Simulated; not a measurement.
# U, a composed functional: a self-consistent calculation at fixed positions

Program: an electronic-structure code (development build), plane waves with its own PAW datasets. The cell is a known structure type with other elements put in, at an estimated volume. It was generated, and needn't be a real material.

## Input

Lengths are in Å, energies in eV and positions fractional. Keys for the starting density, mixing and convergence are left out.

```yaml
crystal:
  lattice:
    - [-1.902696, 1.902696, 1.902696]
    - [1.902696, -1.902696, 1.902696]
    - [1.902696, 1.902696, -1.902696]
  atoms:
    - { symbol: U, position: [0.0, 0.0, 0.0] }
kpoints:
  mp_grid: { grid: [4, 4, 4], shift: [0, 0, 0] }
magnetization:
  spin_polarized: false
scf:
  occupations: { method: methfessel_paxton, width: 0.2381 }
hamiltonian:
  pseudopotentials: { kind: paw }
  xc:
    exchange: pbe
    correlation: pbe
    exx: { coeff: 0.445, omega: 0.266 }
basis:
  ecutwfc: 420
```

## Result

The hybrid ran on the mesh above. Its free energy and density were then corrected to a 7×7×7 mesh, by adding the change that a PBE run showed between the two meshes.

- Free energy: -14088.5716 eV per cell, -14088.5716 eV per atom (its zero depends on the PAW datasets)
- Valence electrons: 14
- Spin: not polarised

Electrons near each atom are the smooth valence density's integral over a sphere (radii in Å: U 1.40). The spheres may overlap, only waves up to 11 Å⁻¹ are summed, and the values aren't ionic charges.

| Atom | Electrons |
|---|---|
| U 1 | 10.91 |

Long-wave Fourier components of the smooth valence density, as the integral over the cell of the density times exp(-iG·r), in electrons:

| h k l | d, Å | Re | Im |
|---|---|---|---|
| 0 0 1 | 2.691 | 4.29 | 0.00 |
| 0 1 0 | 2.691 | 4.29 | 0.00 |
| 0 1 -1 | 2.691 | 4.30 | 0.00 |
| 1 0 0 | 2.691 | 4.29 | 0.00 |
| 1 0 -1 | 2.691 | 4.30 | 0.00 |
| 1 -1 0 | 2.691 | 4.30 | 0.00 |
| 1 1 -1 | 1.903 | 1.44 | 0.00 |
| 1 -1 1 | 1.903 | 1.44 | 0.00 |
| 1 -1 -1 | 1.903 | 1.44 | 0.00 |
| 0 1 1 | 1.554 | 0.43 | 0.00 |
| 0 1 -2 | 1.554 | 0.37 | 0.00 |
| 0 2 -1 | 1.554 | 0.46 | 0.00 |
| 1 0 1 | 1.554 | 0.43 | 0.00 |
| 1 0 -2 | 1.554 | 0.46 | 0.00 |

A later search on this cell and these settings reached a lower state, so the state above isn't the ground state.
